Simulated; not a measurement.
# Mg5Se5, PBE: a self-consistent calculation at fixed positions

Program: an electronic-structure code (development build), plane waves with its own PAW datasets. The cell is a slab in vacuum. It was generated, and needn't be a real material.

## Input

Lengths are in Å, energies in eV and positions fractional. Keys for the starting density, mixing and convergence are left out.

```yaml
crystal:
  lattice:
    - [3.633453, 0.0, 0.0]
    - [1.66552, -3.283138, 0.0]
    - [0.0, 0.0, 31.04846576]
  atoms:
    - { symbol: Mg, position: [0.209329, 0.250168, 0.32767297] }
    - { symbol: Mg, position: [0.542823, 0.559931, 0.42950496] }
    - { symbol: Mg, position: [0.791936, 0.88449, 0.53192549] }
    - { symbol: Mg, position: [0.081479, 0.235852, 0.62955812] }
    - { symbol: Mg, position: [0.346585, 0.565117, 0.72623446] }
    - { symbol: Se, position: [0.526068, 0.658477, 0.27376554] }
    - { symbol: Se, position: [0.942747, 0.845922, 0.37221969] }
    - { symbol: Se, position: [0.197823, 0.18999, 0.47866587] }
    - { symbol: Se, position: [0.419301, 0.533757, 0.5797291] }
    - { symbol: Se, position: [0.827801, 0.786497, 0.68083211] }
kpoints:
  mp_grid: { grid: [6, 6, 1], shift: [0.5, 0.5, 0.0] }
magnetization:
  spin_polarized: false
scf:
  occupations: { method: fermi_dirac }
  lower_state_search: "off"
hamiltonian:
  pseudopotentials: { kind: paw }
  xc: pbe
efield:
  axis: 3
  dipole_correction: true
basis:
  ecutwfc: 420
```

## Result

- Free energy: -36971.7711 eV per cell, -3697.1771 eV per atom (its zero depends on the PAW datasets)
- Energy extrapolated to zero smearing: -36971.7134 eV per cell
- Valence electrons: 130
- k-points at the start of the run: 18
- Spin: not polarised

Electrons near each atom are the smooth valence density's integral over a sphere (radii in Å: Mg 1.40, Se 1.40). The spheres may overlap, only waves up to 11 Å⁻¹ are summed, and the values aren't ionic charges.

| Atom | Electrons |
|---|---|
| Mg 1 | 9.18 |
| Mg 2 | 8.99 |
| Mg 3 | 9.08 |
| Mg 4 | 9.13 |
| Mg 5 | 9.10 |
| Se 6 | 14.81 |
| Se 7 | 15.27 |
| Se 8 | 15.27 |
| Se 9 | 15.32 |
| Se 10 | 15.38 |

Long-wave Fourier components of the smooth valence density, as its integral over the cell times exp(-iG·r), in electrons:

| h k l | d, Å | Re | Im |
|---|---|---|---|
| 0 0 1 | 31.049 | -81.6 | -1.27 |
| 0 0 2 | 15.524 | -2.29 | -1.52 |
| 0 0 3 | 10.350 | 28.5 | 3.55 |
| 0 0 4 | 7.762 | 1.07 | -0.56 |
| 0 0 5 | 6.210 | -18.0 | -1.51 |
| 0 0 6 | 5.175 | 0.75 | -2.43 |
| 0 0 7 | 4.436 | 11.6 | 3.79 |
| 0 0 8 | 3.881 | 0.31 | 6.75 |
| 0 0 9 | 3.450 | -9.29 | -20.3 |
| 0 1 0 | 3.283 | -11.5 | 18.0 |
| 0 1 1 | 3.265 | 2.02 | -7.85 |
| 0 1 -1 | 3.265 | 2.65 | 0.85 |
| 1 0 0 | 3.240 | -2.44 | -8.09 |
| 1 0 1 | 3.223 | -4.63 | 11.7 |

This state isn't known to be the ground state.
